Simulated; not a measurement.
# Co2O5Sr3Br2, a composed functional: a self-consistent calculation at fixed positions

Program: an electronic-structure code (development build), plane waves with its own PAW datasets. The cell is a known structure type with other elements put in, at an estimated volume. It was generated, and needn't be a real material.

## Input

Lengths are in Å, energies in eV and positions fractional. Keys for the starting density, mixing and convergence are left out.

```yaml
crystal:
  lattice:
    - [0.0, 3.999827, 0.0]
    - [3.999827, 0.0, 0.0]
    - [1.999913, 1.999913, -12.852496]
  atoms:
    - { symbol: Co, position: [0.42647, 0.42647, 0.14706] }
    - { symbol: Co, position: [0.57353, 0.57353, 0.85294] }
    - { symbol: O, position: [0.08382, 0.58382, 0.83236] }
    - { symbol: O, position: [0.58382, 0.08382, 0.83236] }
    - { symbol: O, position: [0.91618, 0.41618, 0.16764] }
    - { symbol: O, position: [0.41618, 0.91618, 0.16764] }
    - { symbol: Sr, position: [0.14647, 0.14647, 0.70706] }
    - { symbol: Sr, position: [0.85353, 0.85353, 0.29294] }
    - { symbol: Br, position: [0.29987, 0.29987, 0.40026] }
    - { symbol: Br, position: [0.70013, 0.70013, 0.59974] }
    - { symbol: Sr, position: [0.0, 0.0, 0.0] }
    - { symbol: O, position: [0.5, 0.5, 0.0] }
kpoints:
  mp_grid: { grid: [5, 5, 2], shift: [0.0, 0.0, 0.0] }
magnetization:
  spin_polarized: false
scf:
  occupations: { method: fermi_dirac }
  lower_state_search: "off"
hamiltonian:
  pseudopotentials: { kind: paw }
  xc: { exchange: { slater: 0.64, pbe: 0.36 }, correlation: lyp }
basis:
  ecutwfc: 420
```

## Result

- Free energy: -28678.5601 eV per cell, -2389.8800 eV per atom (its zero depends on the PAW datasets)
- Energy extrapolated to zero smearing: -28678.3540 eV per cell
- Valence electrons: 108
- k-points at the start of the run: 18
- Spin: not polarised

Electrons near each atom are the smooth valence density's integral over a sphere (radii in Å: Co 1.39, O 0.95, Sr 1.40, Br 1.40). The spheres may overlap, only waves up to 11 Å⁻¹ are summed, and the values aren't ionic charges.

| Atom | Electrons |
|---|---|
| Co 1 | 16.94 |
| Co 2 | 16.94 |
| O 3 | 5.57 |
| O 4 | 5.57 |
| O 5 | 5.57 |
| O 6 | 5.57 |
| Sr 7 | 8.07 |
| Sr 8 | 8.07 |
| Br 9 | 6.09 |
| Br 10 | 6.09 |
| Sr 11 | 7.96 |
| O 12 | 5.59 |

Long-wave Fourier components of the smooth valence density, as its integral over the cell times exp(-iG·r), in electrons:

| h k l | d, Å | Re | Im |
|---|---|---|---|
| 0 0 1 | 12.852 | 31.3 | 0.00 |
| 0 0 2 | 6.426 | -16.7 | 0.00 |
| 0 0 3 | 4.284 | -24.0 | 0.00 |
| 0 1 0 | 3.952 | -19.2 | 0.00 |
| 1 0 0 | 3.952 | -19.2 | 0.00 |
| 0 1 1 | 3.952 | -19.2 | 0.00 |
| 1 0 1 | 3.952 | -19.2 | 0.00 |
| 0 1 2 | 3.624 | -8.53 | 0.00 |
| 0 1 -1 | 3.624 | -8.53 | 0.00 |
| 1 0 2 | 3.624 | -8.53 | 0.00 |
| 1 0 -1 | 3.624 | -8.53 | 0.00 |
| 0 0 4 | 3.213 | -21.6 | 0.00 |
| 0 1 3 | 3.157 | 9.91 | 0.00 |
| 1 0 3 | 3.157 | 9.91 | 0.00 |

This state isn't known to be the ground state.
